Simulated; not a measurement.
# Si8Co4Tb4, PBE: a self-consistent calculation at fixed positions

Program: an electronic-structure code (development build), plane waves with its own PAW datasets. The cell is a slab in vacuum. It was generated, and needn't be a real material.

## Input

Lengths are in Å, energies in eV and positions fractional. Keys for the starting density, mixing and convergence are left out.

```yaml
crystal:
  lattice:
    - [3.980337, 0.0, 0.0]
    - [1.956095, 8.02804, 0.0]
    - [0.0, 0.0, 16.319558]
  atoms:
    - { symbol: Si, position: [0.710394, 0.486142, 0.058338] }
    - { symbol: Si, position: [0.778808, 0.469197, 0.292991] }
    - { symbol: Si, position: [0.246809, 0.480357, 0.193699] }
    - { symbol: Si, position: [0.29361, 0.518395, 0.423255] }
    - { symbol: Co, position: [0.335477, 0.361972, 0.062169] }
    - { symbol: Co, position: [0.319592, 0.350502, 0.28977] }
    - { symbol: Co, position: [0.694519, 0.65442, 0.175313] }
    - { symbol: Co, position: [0.677588, 0.632992, 0.410952] }
    - { symbol: Tb, position: [0.111377, 0.776712, 0.060558] }
    - { symbol: Tb, position: [0.103153, 0.763167, 0.288378] }
    - { symbol: Tb, position: [0.900363, 0.203152, 0.164162] }
    - { symbol: Tb, position: [0.845182, 0.230311, 0.414055] }
    - { symbol: Si, position: [0.507355, 0.089419, 0.056934] }
    - { symbol: Si, position: [0.379231, 0.104183, 0.29567] }
    - { symbol: Si, position: [0.561998, 0.881246, 0.173558] }
    - { symbol: Si, position: [0.553081, 0.891007, 0.419175] }
kpoints:
  mp_grid: { grid: [5, 3, 1], shift: [0.0, 0.0, 0.0] }
magnetization:
  spin_polarized: false
scf:
  occupations: { method: fermi_dirac }
  lower_state_search: "off"
hamiltonian:
  pseudopotentials: { kind: paw }
  xc: pbe
basis:
  ecutwfc: 420
```

## Result

- Free energy: -65346.7581 eV per cell, -4084.1724 eV per atom (its zero depends on the PAW datasets)
- Energy extrapolated to zero smearing: -65345.0712 eV per cell
- Valence electrons: 176
- k-points at the start of the run: 8
- Spin: not polarised

Electrons near each atom are the smooth valence density's integral over a sphere (radii in Å: Si 1.40, Co 1.39, Tb 1.40). The spheres may overlap, only waves up to 11 Å⁻¹ are summed, and the values aren't ionic charges.

| Atom | Electrons |
|---|---|
| Si 1 | 3.78 |
| Si 2 | 3.99 |
| Si 3 | 4.47 |
| Si 4 | 3.74 |
| Co 5 | 17.19 |
| Co 6 | 17.97 |
| Co 7 | 17.62 |
| Co 8 | 17.32 |
| Tb 9 | 16.90 |
| Tb 10 | 17.00 |
| Tb 11 | 17.05 |
| Tb 12 | 16.91 |
| Si 13 | 3.39 |
| Si 14 | 3.74 |
| Si 15 | 4.46 |
| Si 16 | 3.33 |

Long-wave Fourier components of the smooth valence density, as the integral over the cell of the density times exp(-iG·r), in electrons:

| h k l | d, Å | Re | Im |
|---|---|---|---|
| 0 0 1 | 16.320 | 12.6 | -118 |
| 0 0 2 | 8.160 | -9.72 | -6.36 |
| 0 1 0 | 8.028 | -31.4 | 0.14 |
| 0 1 1 | 7.204 | 1.73 | 23.9 |
| 0 1 -1 | 7.204 | 0.65 | -18.3 |
| 0 1 2 | 5.723 | 3.20 | -5.52 |
| 0 1 -2 | 5.723 | 0.20 | 1.50 |
| 0 0 3 | 5.440 | 6.01 | -39.9 |
| 0 1 3 | 4.503 | -8.88 | 9.19 |
| 0 1 -3 | 4.503 | -0.52 | -4.91 |
| 0 0 4 | 4.080 | -12.4 | -3.89 |
| 0 2 0 | 4.014 | -56.1 | -2.78 |
| 0 2 1 | 3.898 | -8.80 | 56.3 |
| 0 2 -1 | 3.898 | -0.82 | -22.7 |

This state isn't known to be the ground state. Spin polarisation was switched off, and a magnetic state may lie much lower.
